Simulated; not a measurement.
# ReO6Sr2Zn, a composed functional +U: a self-consistent calculation at fixed positions

Program: an electronic-structure code (development build), plane waves with its own PAW datasets. The cell matches entry 4031264 of the Crystallography Open Database, at 1.003 times its volume per atom.

## Input

Lengths are in Å, energies in eV and positions fractional. Keys for the starting density, mixing and convergence are left out.

```yaml
crystal:
  lattice:
    - [-2.79219043, 2.79219043, 4.00686959]
    - [2.79219043, -2.79219043, 4.00686959]
    - [2.79219043, 2.79219043, -4.00686959]
  atoms:
    - { symbol: Re, position: [0.5, 0.5, 0.0] }
    - { symbol: O, position: [0.257, 0.257, 0.0] }
    - { symbol: O, position: [0.743, 0.743, 0.0] }
    - { symbol: O, position: [0.2238, 0.2934, 0.5172] }
    - { symbol: O, position: [0.2934, 0.7762, 0.0696] }
    - { symbol: O, position: [0.7762, 0.7066, 0.4828] }
    - { symbol: O, position: [0.7066, 0.2238, 0.9304] }
    - { symbol: Sr, position: [0.75, 0.25, 0.5] }
    - { symbol: Sr, position: [0.25, 0.75, 0.5] }
    - { symbol: Zn, position: [0.0, 0.0, 0.0] }
kpoints:
  mp_grid: { grid: [4, 4, 5], shift: [0.5, 0.5, 0.5] }
magnetization:
  spin_polarized: false
scf:
  occupations: { method: gaussian, width: 0.0146 }
  lower_state_search: "off"
hamiltonian:
  pseudopotentials: { kind: paw }
  xc:
    exchange: { pbe: { weight: 1.0, kappa: 0.821, mu: 0.2235 } }
    correlation: pbesol
  hubbard:
    projectors: all-electron-ortho-atomic
    sites: [{ species: Re, l: d, u: 2.75, j: 0.85 }]
basis:
  ecutwfc: 420
```

## Result

- Free energy: -24742.9554 eV per cell, -2474.2955 eV per atom (its zero depends on the PAW datasets)
- Energy extrapolated to zero smearing: -24742.9550 eV per cell
- Valence electrons: 83
- k-points at the start of the run: 40
- Spin: not polarised

Electrons near each atom are the smooth valence density's integral over a sphere (radii in Å: Re 1.40, O 0.95, Sr 1.40, Zn 1.40). The spheres may overlap, only waves up to 11 Å⁻¹ are summed, and the values aren't ionic charges.

| Atom | Electrons |
|---|---|
| Re 1 | 14.58 |
| O 2 | 5.73 |
| O 3 | 5.73 |
| O 4 | 5.74 |
| O 5 | 5.74 |
| O 6 | 5.74 |
| O 7 | 5.74 |
| Sr 8 | 8.05 |
| Sr 9 | 8.05 |
| Zn 10 | 11.72 |

Eigenvalues of the Hubbard occupation matrices (for one spin):

- Re 1 5d: 0.42 0.43 0.48 0.53 0.54

Long-wave Fourier components of the smooth valence density, as its integral over the cell times exp(-iG·r), in electrons:

| h k l | d, Å | Re | Im |
|---|---|---|---|
| 0 1 0 | 4.582 | -2.65 | 0.00 |
| 0 1 -1 | 4.582 | -2.65 | 0.00 |
| 1 0 0 | 4.582 | -2.64 | 0.00 |
| 1 0 -1 | 4.582 | -2.65 | 0.00 |
| 1 1 -1 | 4.007 | 17.8 | 0.00 |
| 0 0 1 | 3.949 | 16.8 | 0.00 |
| 1 -1 0 | 3.949 | 16.8 | 0.00 |
| 0 2 -1 | 2.812 | 14.7 | 0.00 |
| 1 1 0 | 2.812 | 14.7 | 0.00 |
| 1 1 -2 | 2.812 | 14.7 | 0.00 |
| 2 0 -1 | 2.812 | 14.7 | 0.00 |
| 1 -1 1 | 2.792 | 17.1 | 0.00 |
| 1 -1 -1 | 2.792 | 17.1 | 0.00 |
| 1 2 -2 | 2.410 | 1.48 | 0.00 |

This state isn't known to be the ground state.
